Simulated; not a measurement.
# H3MgK, a composed functional: a self-consistent calculation at fixed positions

Program: an electronic-structure code (development build), plane waves with its own PAW datasets. The cell is strained, with displaced atoms. It was generated, and needn't be a real material.

## Input

Lengths are in Å, energies in eV and positions fractional. Keys for the starting density, mixing and convergence are left out.

```yaml
crystal:
  lattice:
    - [4.001388, -0.119619, 0.040465]
    - [-0.119619, 4.109917, -0.025223]
    - [0.040465, -0.025223, 4.224433]
  atoms:
    - { symbol: H, position: [0.975801, 0.498695, 0.471562] }
    - { symbol: H, position: [0.483745, 0.989985, 0.533658] }
    - { symbol: H, position: [0.563459, 0.517455, 0.010431] }
    - { symbol: Mg, position: [0.48314, 0.503806, 0.417838] }
    - { symbol: K, position: [0.029598, 0.960419, 0.99582] }
kpoints:
  mp_grid: { grid: [3, 3, 3], shift: [0, 0, 0] }
magnetization:
  spin_polarized: false
scf:
  occupations: { method: cold, width: 0.0923 }
hamiltonian:
  pseudopotentials: { kind: paw }
  xc: { exchange: pbesol, correlation: pbesol, exx: { coeff: 0.36 } }
basis:
  ecutwfc: 420
```

## Result

The hybrid ran on the mesh above. Its free energy and density were then corrected to a 5×5×4 mesh, by adding the change that a PBEsol run showed between the two meshes.

- Free energy: -3492.8530 eV per cell, -698.5706 eV per atom (its zero depends on the PAW datasets)
- Valence electrons: 22
- k-points at the start of the run: 14
- Spin: not polarised

Electrons near each atom are the smooth valence density's integral over a sphere (radii in Å: H 0.66, Mg 1.40, K 1.40). The spheres may overlap, only waves up to 11 Å⁻¹ are summed, and the values aren't ionic charges.

| Atom | Electrons |
|---|---|
| H 1 | 0.65 |
| H 2 | 0.63 |
| H 3 | 0.67 |
| Mg 4 | 8.98 |
| K 5 | 7.86 |

Long-wave Fourier components of the smooth valence density, as its integral over the cell times exp(-iG·r), in electrons:

| h k l | d, Å | Re | Im |
|---|---|---|---|
| 0 0 1 | 4.224 | -1.46 | -3.86 |
| 0 1 0 | 4.104 | -2.75 | 1.92 |
| 1 0 0 | 3.996 | -2.57 | -1.57 |
| 0 1 -1 | 2.960 | 10.1 | -2.89 |
| 1 -1 0 | 2.951 | 10.6 | -1.55 |
| 1 0 1 | 2.931 | 9.84 | 3.35 |
| 0 1 1 | 2.927 | 10.1 | 5.09 |
| 1 0 -1 | 2.875 | 10.3 | -3.32 |
| 1 1 0 | 2.782 | 10.7 | 0.23 |
| 1 -1 1 | 2.445 | 0.48 | -5.65 |
| 1 -1 -1 | 2.394 | -0.47 | 0.67 |
| 1 1 1 | 2.330 | 0.28 | -3.39 |
| 1 1 -1 | 2.317 | -0.18 | 2.76 |
| 0 0 2 | 2.112 | 7.82 | 5.20 |

This state isn't known to be the ground state.
